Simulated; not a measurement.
# Ga9SnMn4, PBE: a self-consistent calculation at fixed positions

Program: an electronic-structure code (development build), plane waves with its own PAW datasets. The cell is a crystal's, with a point defect. It was generated, and needn't be a real material.

## Input

Lengths are in Å, energies in eV and positions fractional. Keys for the starting density, mixing and convergence are left out.

```yaml
crystal:
  lattice:
    - [8.773988, -0.20465, -0.414289]
    - [-0.20465, 9.518171, -0.247574]
    - [-0.126704, -0.075717, 2.844909]
  atoms:
    - { symbol: Ga, position: [0.497464, 0.987636, 0.06901] }
    - { symbol: Ga, position: [0.994307, 0.49672, 0.952076] }
    - { symbol: Ga, position: [0.244357, 0.065788, 0.026146] }
    - { symbol: Ga, position: [0.918431, 0.217559, 0.922189] }
    - { symbol: Ga, position: [0.78058, 0.959086, 0.017086] }
    - { symbol: Ga, position: [0.03218, 0.837088, 0.014298] }
    - { symbol: Sn, position: [0.719759, 0.458855, 0.020079] }
    - { symbol: Ga, position: [0.422043, 0.296283, 0.111463] }
    - { symbol: Ga, position: [0.316656, 0.564148, 0.028867] }
    - { symbol: Ga, position: [0.579492, 0.73506, 0.968948] }
    - { symbol: Mn, position: [0.66242, 0.144256, 0.547144] }
    - { symbol: Mn, position: [0.783195, 0.697145, 0.599393] }
    - { symbol: Mn, position: [0.339494, 0.826532, 0.526624] }
    - { symbol: Mn, position: [0.165213, 0.321937, 0.524783] }
kpoints:
  mp_grid: { grid: [2, 2, 6], shift: [0.5, 0.0, 0.0] }
magnetization:
  spin_polarized: false
scf:
  occupations: { method: fermi_dirac }
  lower_state_search: "off"
hamiltonian:
  pseudopotentials: { kind: paw }
  xc: pbe
basis:
  ecutwfc: 420
```

## Result

- Free energy: -55662.0961 eV per cell, -3975.8640 eV per atom (its zero depends on the PAW datasets)
- Energy extrapolated to zero smearing: -55661.7788 eV per cell
- Valence electrons: 191
- k-points at the start of the run: 12
- Spin: not polarised

Electrons near each atom are the smooth valence density's integral over a sphere (radii in Å: Ga 1.40, Sn 1.40, Mn 1.40). The spheres may overlap, only waves up to 11 Å⁻¹ are summed, and the values aren't ionic charges.

| Atom | Electrons |
|---|---|
| Ga 1 | 12.56 |
| Ga 2 | 12.12 |
| Ga 3 | 12.04 |
| Ga 4 | 12.05 |
| Ga 5 | 12.23 |
| Ga 6 | 11.91 |
| Sn 7 | 12.47 |
| Ga 8 | 12.00 |
| Ga 9 | 11.85 |
| Ga 10 | 12.45 |
| Mn 11 | 14.64 |
| Mn 12 | 14.72 |
| Mn 13 | 14.42 |
| Mn 14 | 14.34 |

Long-wave Fourier components of the smooth valence density, as its integral over the cell times exp(-iG·r), in electrons:

| h k l | d, Å | Re | Im |
|---|---|---|---|
| 0 1 0 | 9.500 | 8.08 | 1.42 |
| 1 0 0 | 8.739 | -8.43 | 6.94 |
| 1 -1 0 | 6.593 | -6.67 | 8.85 |
| 1 1 0 | 6.282 | -21.5 | -5.17 |
| 0 2 0 | 4.750 | -7.55 | 6.55 |
| 2 0 0 | 4.370 | -17.4 | 7.48 |
| 1 -2 0 | 4.261 | -16.8 | -7.90 |
| 1 2 0 | 4.091 | 17.7 | 8.00 |
| 2 -1 0 | 4.045 | 9.27 | -0.74 |
| 2 1 0 | 3.899 | -7.44 | -2.01 |
| 2 -2 0 | 3.296 | -7.27 | -15.6 |
| 0 3 0 | 3.167 | -5.65 | -2.11 |
| 2 2 0 | 3.141 | -11.6 | 15.9 |
| 1 -3 0 | 3.025 | -30.7 | -10.6 |

This state isn't known to be the ground state.
